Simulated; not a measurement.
# Au2Pt, BLYP: a self-consistent calculation at fixed positions

Program: an electronic-structure code (development build), plane waves with its own PAW datasets. The cell is a known structure type with other elements put in, at an estimated volume. It was generated, and needn't be a real material.

## Input

Lengths are in Å, energies in eV and positions fractional. Keys for the starting density, mixing and convergence are left out.

```yaml
crystal:
  lattice:
    - [0.0, 4.009439, 0.0]
    - [4.009439, 0.0, 0.0]
    - [2.00472, 2.00472, -4.671126]
  atoms:
    - { symbol: Au, position: [0.75, 0.25, 0.5] }
    - { symbol: Au, position: [0.25, 0.75, 0.5] }
    - { symbol: Pt, position: [0.0, 0.0, 0.0] }
kpoints:
  mp_grid: { grid: [5, 5, 4], shift: [0.0, 0.0, 0.0] }
magnetization:
  spin_polarized: false
scf:
  occupations: { method: fermi_dirac }
  lower_state_search: "off"
hamiltonian:
  pseudopotentials: { kind: paw }
  xc: blyp
basis:
  ecutwfc: 420
```

## Result

- Free energy: -38899.8962 eV per cell, -12966.6321 eV per atom (its zero depends on the PAW datasets)
- Energy extrapolated to zero smearing: -38899.8427 eV per cell
- Valence electrons: 56
- k-points at the start of the run: 33
- Spin: not polarised

Electrons near each atom are the smooth valence density's integral over a sphere (radii in Å: Au 1.40, Pt 1.40). The spheres may overlap, only waves up to 11 Å⁻¹ are summed, and the values aren't ionic charges.

| Atom | Electrons |
|---|---|
| Au 1 | 17.68 |
| Au 2 | 17.68 |
| Pt 3 | 16.55 |

Long-wave Fourier components of the smooth valence density, as its integral over the cell times exp(-iG·r), in electrons:

| h k l | d, Å | Re | Im |
|---|---|---|---|
| 0 0 1 | 4.671 | -16.2 | 0.00 |
| 0 1 0 | 3.684 | 12.7 | 0.00 |
| 0 1 1 | 3.684 | 12.7 | 0.00 |
| 1 0 0 | 3.684 | 12.7 | 0.00 |
| 1 0 1 | 3.684 | 12.7 | 0.00 |
| 1 1 1 | 2.835 | -11.9 | 0.00 |
| 1 -1 0 | 2.835 | -11.9 | 0.00 |
| 0 1 -1 | 2.459 | 8.71 | 0.00 |
| 1 0 -1 | 2.459 | 8.71 | 0.00 |
| 0 1 2 | 2.459 | 8.71 | 0.00 |
| 1 0 2 | 2.459 | 8.71 | 0.00 |
| 1 1 0 | 2.424 | 27.3 | 0.00 |
| 1 -1 1 | 2.424 | 27.3 | 0.00 |
| 1 -1 -1 | 2.424 | 27.3 | 0.00 |

This state isn't known to be the ground state.
